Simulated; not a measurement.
# La2Se6Yb2, PBE: a self-consistent calculation at fixed positions

Program: an electronic-structure code (development build), plane waves with its own PAW datasets. The cell is strained, with displaced atoms. It was generated, and needn't be a real material.

## Input

Lengths are in Å, energies in eV and positions fractional. Keys for the starting density, mixing and convergence are left out.

```yaml
crystal:
  lattice:
    - [4.037483, -0.026968, -0.066313]
    - [2.062212, -6.497984, 0.023294]
    - [0.162159, 0.085637, -9.967913]
  atoms:
    - { symbol: La, position: [0.762916, 0.47776, 0.728581] }
    - { symbol: La, position: [0.324054, 0.488302, 0.253054] }
    - { symbol: Se, position: [0.091473, 0.818258, 0.765525] }
    - { symbol: Se, position: [0.984048, 0.145221, 0.274711] }
    - { symbol: Yb, position: [0.981937, 0.051604, 0.996461] }
    - { symbol: Yb, position: [0.996905, 0.996893, 0.520341] }
    - { symbol: Se, position: [0.338172, 0.282225, 0.944687] }
    - { symbol: Se, position: [0.693703, 0.713585, 0.41788] }
    - { symbol: Se, position: [0.635136, 0.70022, 0.052946] }
    - { symbol: Se, position: [0.350639, 0.307505, 0.578278] }
kpoints:
  mp_grid: { grid: [5, 3, 2], shift: [0.5, 0.0, 0.5] }
magnetization:
  spin_polarized: false
scf:
  occupations: { method: fermi_dirac }
  lower_state_search: "off"
hamiltonian:
  pseudopotentials: { kind: paw }
  xc: pbe
basis:
  ecutwfc: 420
```

## Result

- Free energy: -72920.9168 eV per cell, -7292.0917 eV per atom (its zero depends on the PAW datasets)
- Energy extrapolated to zero smearing: -72920.7018 eV per cell
- Valence electrons: 166
- k-points at the start of the run: 15
- Spin: not polarised

Electrons near each atom are the smooth valence density's integral over a sphere (radii in Å: La 1.40, Se 1.40, Yb 1.40). The spheres may overlap, only waves up to 11 Å⁻¹ are summed, and the values aren't ionic charges.

| Atom | Electrons |
|---|---|
| La 1 | 8.26 |
| La 2 | 8.18 |
| Se 3 | 15.13 |
| Se 4 | 15.14 |
| Yb 5 | 22.15 |
| Yb 6 | 22.07 |
| Se 7 | 15.21 |
| Se 8 | 15.09 |
| Se 9 | 14.93 |
| Se 10 | 15.24 |

Long-wave Fourier components of the smooth valence density, as its integral over the cell times exp(-iG·r), in electrons:

| h k l | d, Å | Re | Im |
|---|---|---|---|
| 0 0 1 | 9.963 | -0.12 | 3.33 |
| 0 1 0 | 6.483 | 24.4 | -6.34 |
| 0 1 -1 | 5.478 | 1.09 | -4.69 |
| 0 1 1 | 5.391 | -1.24 | -4.33 |
| 0 0 2 | 4.981 | 35.2 | 1.71 |
| 0 1 -2 | 3.984 | 29.9 | -9.35 |
| 0 1 2 | 3.917 | 21.5 | -3.63 |
| 1 1 0 | 3.869 | 25.5 | -4.51 |
| 1 0 0 | 3.838 | 31.2 | -2.13 |
| 1 1 1 | 3.639 | -19.9 | -3.28 |
| 1 0 1 | 3.626 | 10.2 | 0.60 |
| 1 1 -1 | 3.575 | 19.5 | -10.8 |
| 1 0 -1 | 3.539 | -19.2 | -4.86 |
| 0 0 3 | 3.321 | 16.1 | 7.52 |

This state isn't known to be the ground state.
